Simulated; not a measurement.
# Ni2F4, a composed functional: a self-consistent calculation at fixed positions

Program: an electronic-structure code (development build), plane waves with its own PAW datasets. The cell matches entry 2100985 of the Crystallography Open Database, at 0.999 times its volume per atom.

## Input

Lengths are in Å, energies in eV and positions fractional. Keys for the starting density, mixing and convergence are left out.

```yaml
crystal:
  lattice:
    - [4.64872, 0.0, 0.0]
    - [0.0, 4.64872, 0.0]
    - [0.0, 0.0, 3.08295]
  atoms:
    - { symbol: Ni, position: [0.0, 0.0, 0.0] }
    - { symbol: Ni, position: [0.5, 0.5, 0.5] }
    - { symbol: F, position: [0.30356, 0.30356, 0.0] }
    - { symbol: F, position: [0.19644, 0.80356, 0.5] }
    - { symbol: F, position: [0.69644, 0.69644, 0.0] }
    - { symbol: F, position: [0.80356, 0.19644, 0.5] }
kpoints:
  mp_grid: { grid: [3, 3, 4], shift: [0, 0, 0] }
magnetization:
  spin_polarized: false
scf:
  occupations: { method: gaussian, width: 0.0248 }
hamiltonian:
  pseudopotentials: { kind: paw }
  xc:
    exchange: pbe
    correlation: pbe
    exx: [{ coeff: 0.277, omega: 0.686 }, { coeff: 0.116 }]
basis:
  ecutwfc: 420
```

## Result

The hybrid ran on the mesh above. Its free energy and density were then corrected to a 4×4×6 mesh, by adding the change that a PBE run showed between the two meshes.

- Free energy: -14905.6486 eV per cell, -2484.2748 eV per atom (its zero depends on the PAW datasets)
- Valence electrons: 64
- k-points at the start of the run: 9
- Spin: not polarised

Electrons near each atom are the smooth valence density's integral over a sphere (radii in Å: Ni 1.38, F 0.96). The spheres may overlap, only waves up to 11 Å⁻¹ are summed, and the values aren't ionic charges.

| Atom | Electrons |
|---|---|
| Ni 1 | 17.60 |
| Ni 2 | 17.60 |
| F 3 | 6.75 |
| F 4 | 6.75 |
| F 5 | 6.75 |
| F 6 | 6.75 |

Long-wave Fourier components of the smooth valence density, as its integral over the cell times exp(-iG·r), in electrons:

| h k l | d, Å | Re | Im |
|---|---|---|---|
| 1 1 0 | 3.287 | 30.4 | 0.00 |
| 1 -1 0 | 3.287 | 30.4 | 0.00 |
| 0 1 1 | 2.569 | 18.3 | 0.00 |
| 0 1 -1 | 2.569 | 18.3 | 0.00 |
| 1 0 1 | 2.569 | 18.3 | 0.00 |
| 1 0 -1 | 2.569 | 18.3 | 0.00 |
| 0 2 0 | 2.324 | 9.13 | 0.00 |
| 2 0 0 | 2.324 | 9.13 | 0.00 |
| 1 1 1 | 2.249 | -15.9 | 0.00 |
| 1 1 -1 | 2.249 | -15.9 | 0.00 |
| 1 -1 1 | 2.249 | 15.9 | 0.00 |
| 1 -1 -1 | 2.249 | 15.9 | 0.00 |
| 1 2 0 | 2.079 | 10.1 | 0.00 |
| 1 -2 0 | 2.079 | -10.1 | 0.00 |

This state isn't known to be the ground state.
